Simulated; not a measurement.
# ScO2Cu, a composed functional +U: a self-consistent calculation at fixed positions

Program: an electronic-structure code (development build), plane waves with its own PAW datasets. The cell is strained, with displaced atoms. It was generated, and needn't be a real material.

## Input

Lengths are in Å, energies in eV and positions fractional. Keys for the starting density, mixing and convergence are left out.

```yaml
crystal:
  lattice:
    - [1.611848, 2.791631, -0.000385]
    - [-1.610947, 2.791111, 0.000348]
    - [-1.612547, 0.930156, 5.709542]
  atoms:
    - { symbol: Sc, position: [0.516078, 0.950388, 0.502973] }
    - { symbol: O, position: [0.086042, 0.804762, 0.301009] }
    - { symbol: O, position: [0.858339, 0.233345, 0.668799] }
    - { symbol: Cu, position: [0.027438, 0.04216, 0.983652] }
kpoints:
  mp_grid: { grid: [6, 7, 3], shift: [0.5, 0.5, 0.5] }
magnetization:
  spin_polarized: false
scf:
  occupations: { method: fermi_dirac }
  lower_state_search: "off"
hamiltonian:
  pseudopotentials: { kind: paw }
  xc: { exchange: r2scan, correlation: pbesol }
  hubbard:
    projectors: all-electron-ortho-atomic
    sites: [{ species: Cu, l: d, u_eff: 3.89 }]
basis:
  ecutwfc: 500
```

## Result

- Free energy: -9924.3972 eV per cell, -2481.0993 eV per atom (its zero depends on the PAW datasets)
- Energy extrapolated to zero smearing: -9924.3972 eV per cell
- Valence electrons: 42
- k-points at the start of the run: 63
- Spin: not polarised

Electrons near each atom are the smooth valence density's integral over a sphere (radii in Å: Sc 1.40, O 0.95, Cu 1.40). The spheres may overlap, only waves up to 11 Å⁻¹ are summed, and the values aren't ionic charges.

| Atom | Electrons |
|---|---|
| Sc 1 | 10.00 |
| O 2 | 5.78 |
| O 3 | 5.86 |
| Cu 4 | 19.11 |

Eigenvalues of the Hubbard occupation matrices (for one spin):

- Cu 4 3d: 0.88 0.99 0.99 1.00 1.00

Long-wave Fourier components of the smooth valence density, as its integral over the cell times exp(-iG·r), in electrons:

| h k l | d, Å | Re | Im |
|---|---|---|---|
| 0 0 1 | 5.709 | 3.83 | 1.47 |
| 0 0 2 | 2.855 | 14.2 | 1.59 |
| 1 1 0 | 2.755 | 13.9 | -6.77 |
| 1 0 0 | 2.755 | 14.4 | -0.66 |
| 0 1 1 | 2.755 | 15.1 | -4.11 |
| 1 0 -1 | 2.654 | 21.3 | -4.00 |
| 1 1 1 | 2.654 | 20.2 | -3.15 |
| 0 1 0 | 2.653 | 20.4 | -2.11 |
| 0 1 2 | 2.338 | 11.1 | 0.16 |
| 1 1 -1 | 2.338 | 9.37 | -5.20 |
| 1 0 1 | 2.338 | 11.2 | -3.27 |
| 1 0 -2 | 2.164 | 0.01 | -4.14 |
| 1 1 2 | 2.164 | 0.91 | -5.18 |
| 0 1 -1 | 2.163 | 0.55 | -4.41 |

This state isn't known to be the ground state.
